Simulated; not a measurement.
# Hg2Ag2V2O8, r2SCAN +U: a self-consistent calculation at fixed positions

Program: an electronic-structure code (development build), plane waves with its own PAW datasets. The cell matches entry 4308659 of the Crystallography Open Database, at 1.002 times its volume per atom.

## Input

Lengths are in Å, energies in eV and positions fractional. Keys for the starting density, mixing and convergence are left out.

```yaml
crystal:
  lattice:
    - [4.97407194, 2.78858661, 0.0]
    - [4.97407194, -2.78858661, 0.0]
    - [0.56668403, 0.0, -7.10376553]
  atoms:
    - { symbol: Hg, position: [0.0005, 0.9995, 0.5] }
    - { symbol: Hg, position: [0.9999, 0.0001, 0.0] }
    - { symbol: Ag, position: [0.63863, 0.63943, 0.24478] }
    - { symbol: Ag, position: [0.36057, 0.36137, 0.75522] }
    - { symbol: V, position: [0.68256, 0.68936, 0.7516] }
    - { symbol: V, position: [0.31064, 0.31744, 0.2484] }
    - { symbol: O, position: [0.341, 0.941, 0.7685] }
    - { symbol: O, position: [0.059, 0.659, 0.2315] }
    - { symbol: O, position: [0.9223, 0.8127, 0.738] }
    - { symbol: O, position: [0.1873, 0.0777, 0.262] }
    - { symbol: O, position: [0.4965, 0.2545, 0.4481] }
    - { symbol: O, position: [0.7455, 0.5035, 0.5519] }
    - { symbol: O, position: [0.7728, 0.4668, 0.949] }
    - { symbol: O, position: [0.5332, 0.2272, 0.051] }
kpoints:
  mp_grid: { grid: [4, 4, 3], shift: [0.0, 0.0, 0.0] }
magnetization:
  spin_polarized: false
scf:
  occupations: { method: fermi_dirac }
  lower_state_search: "off"
hamiltonian:
  pseudopotentials: { kind: paw }
  xc: r2scan
  hubbard:
    projectors: all-electron-ortho-atomic
    sites: [{ species: V, l: d, u_eff: 5.39 }]
basis:
  ecutwfc: 500
```

## Result

- Free energy: -53233.1763 eV per cell, -3802.3697 eV per atom (its zero depends on the PAW datasets)
- Energy extrapolated to zero smearing: -53233.1761 eV per cell
- Valence electrons: 152
- k-points at the start of the run: 17
- Spin: not polarised

Electrons near each atom are the smooth valence density's integral over a sphere (radii in Å: Hg 1.40, Ag 1.40, V 1.40, O 0.95). The spheres may overlap, only waves up to 11 Å⁻¹ are summed, and the values aren't ionic charges.

| Atom | Electrons |
|---|---|
| Hg 1 | 18.54 |
| Hg 2 | 18.41 |
| Ag 3 | 17.89 |
| Ag 4 | 17.89 |
| V 5 | 14.17 |
| V 6 | 14.17 |
| O 7 | 5.71 |
| O 8 | 5.71 |
| O 9 | 5.71 |
| O 10 | 5.71 |
| O 11 | 5.68 |
| O 12 | 5.68 |
| O 13 | 5.70 |
| O 14 | 5.70 |

Eigenvalues of the Hubbard occupation matrices (for one spin):

- V 5 3d: 0.27 0.27 0.32 0.35 0.36
- V 6 3d: 0.27 0.27 0.32 0.35 0.36

Long-wave Fourier components of the smooth valence density, as the integral over the cell of the density times exp(-iG·r), in electrons:

| h k l | d, Å | Re | Im |
|---|---|---|---|
| 0 0 1 | 7.104 | 1.84 | 0.00 |
| 1 1 0 | 4.958 | 10.3 | 0.00 |
| 1 0 0 | 4.861 | 2.76 | 2.54 |
| 0 1 0 | 4.861 | 2.76 | -2.54 |
| 1 1 1 | 4.227 | -9.18 | 0.00 |
| 0 1 1 | 4.087 | -2.44 | 1.26 |
| 1 0 1 | 4.087 | -2.44 | -1.26 |
| 0 1 -1 | 3.941 | 2.38 | -2.43 |
| 1 0 -1 | 3.941 | 2.38 | 2.43 |
| 1 1 -1 | 3.922 | 9.08 | 0.00 |
| 0 0 2 | 3.552 | -21.5 | 0.00 |
| 1 1 2 | 3.003 | 45.5 | 0.00 |
| 0 1 2 | 2.923 | 35.9 | -13.4 |
| 1 0 2 | 2.923 | 35.9 | 13.4 |

This state isn't known to be the ground state.
